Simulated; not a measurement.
# S6Be2Cl2As4, RPBE: a self-consistent calculation at fixed positions

Program: an electronic-structure code (development build), plane waves with its own PAW datasets. The cell is a known structure type with other elements put in, at an estimated volume, with no exact symmetry. It was generated, and needn't be a real material.

## Input

Lengths are in Å, energies in eV and positions fractional. Keys for the starting density, mixing and convergence are left out.

```yaml
crystal:
  lattice:
    - [7.25937543, 0.02579967, -0.04901172]
    - [0.01328689, 3.71806225, 0.03821209]
    - [-2.37490133, 0.09254612, 9.99767521]
  atoms:
    - { symbol: S, position: [0.045076, 0.272657, 0.155766] }
    - { symbol: S, position: [0.967498, 0.764424, 0.871417] }
    - { symbol: Be, position: [0.047973, 0.276914, 0.414255] }
    - { symbol: Be, position: [0.918394, 0.763796, 0.603621] }
    - { symbol: S, position: [0.695719, 0.285649, 0.579313] }
    - { symbol: S, position: [0.334908, 0.768042, 0.416105] }
    - { symbol: S, position: [0.196426, 0.276372, 0.668611] }
    - { symbol: S, position: [0.789881, 0.720899, 0.331725] }
    - { symbol: Cl, position: [0.576872, 0.254591, 0.897917] }
    - { symbol: Cl, position: [0.402459, 0.732532, 0.095355] }
    - { symbol: As, position: [0.539005, 0.219217, 0.345595] }
    - { symbol: As, position: [0.456447, 0.796852, 0.656248] }
    - { symbol: As, position: [0.19995, 0.251755, 0.926244] }
    - { symbol: As, position: [0.81036, 0.748476, 0.082995] }
kpoints:
  mp_grid: { grid: [3, 5, 2], shift: [0.5, 0.5, 0.5] }
magnetization:
  spin_polarized: false
scf:
  occupations: { method: fermi_dirac }
  lower_state_search: "off"
hamiltonian:
  pseudopotentials: { kind: paw }
  xc: rpbe
basis:
  ecutwfc: 420
```

## Result

- Free energy: -27234.0288 eV per cell, -1945.2878 eV per atom (its zero depends on the PAW datasets)
- Energy extrapolated to zero smearing: -27233.9329 eV per cell
- Valence electrons: 114
- k-points at the start of the run: 15
- Spin: not polarised

Electrons near each atom are the smooth valence density's integral over a sphere (radii in Å: S 1.32, Be 1.31, Cl 1.28, As 1.40). The spheres may overlap, only waves up to 11 Å⁻¹ are summed, and the values aren't ionic charges.

| Atom | Electrons |
|---|---|
| S 1 | 5.20 |
| S 2 | 5.24 |
| Be 3 | 1.21 |
| Be 4 | 1.31 |
| S 5 | 5.27 |
| S 6 | 5.27 |
| S 7 | 5.19 |
| S 8 | 5.25 |
| Cl 9 | 6.18 |
| Cl 10 | 6.20 |
| As 11 | 13.78 |
| As 12 | 13.67 |
| As 13 | 13.68 |
| As 14 | 13.66 |

Long-wave Fourier components of the smooth valence density, as its integral over the cell times exp(-iG·r), in electrons:

| h k l | d, Å | Re | Im |
|---|---|---|---|
| 0 0 1 | 9.980 | 8.85 | -0.96 |
| 1 0 0 | 7.051 | -16.3 | -0.90 |
| 1 0 -1 | 6.538 | 5.01 | -1.23 |
| 1 0 1 | 5.205 | 33.9 | -2.25 |
| 0 0 2 | 4.990 | 7.03 | -0.19 |
| 1 0 -2 | 4.625 | -0.11 | 1.37 |
| 0 1 0 | 3.717 | 2.70 | -0.18 |
| 1 0 2 | 3.681 | 12.4 | -2.61 |
| 2 0 -1 | 3.604 | -17.8 | 0.21 |
| 2 0 0 | 3.526 | 3.23 | 2.18 |
| 0 1 1 | 3.507 | -2.00 | 1.80 |
| 0 1 -1 | 3.461 | -3.41 | -0.81 |
| 1 0 -3 | 3.330 | -30.5 | -3.25 |
| 0 0 3 | 3.327 | 21.2 | 0.69 |

This state isn't known to be the ground state.
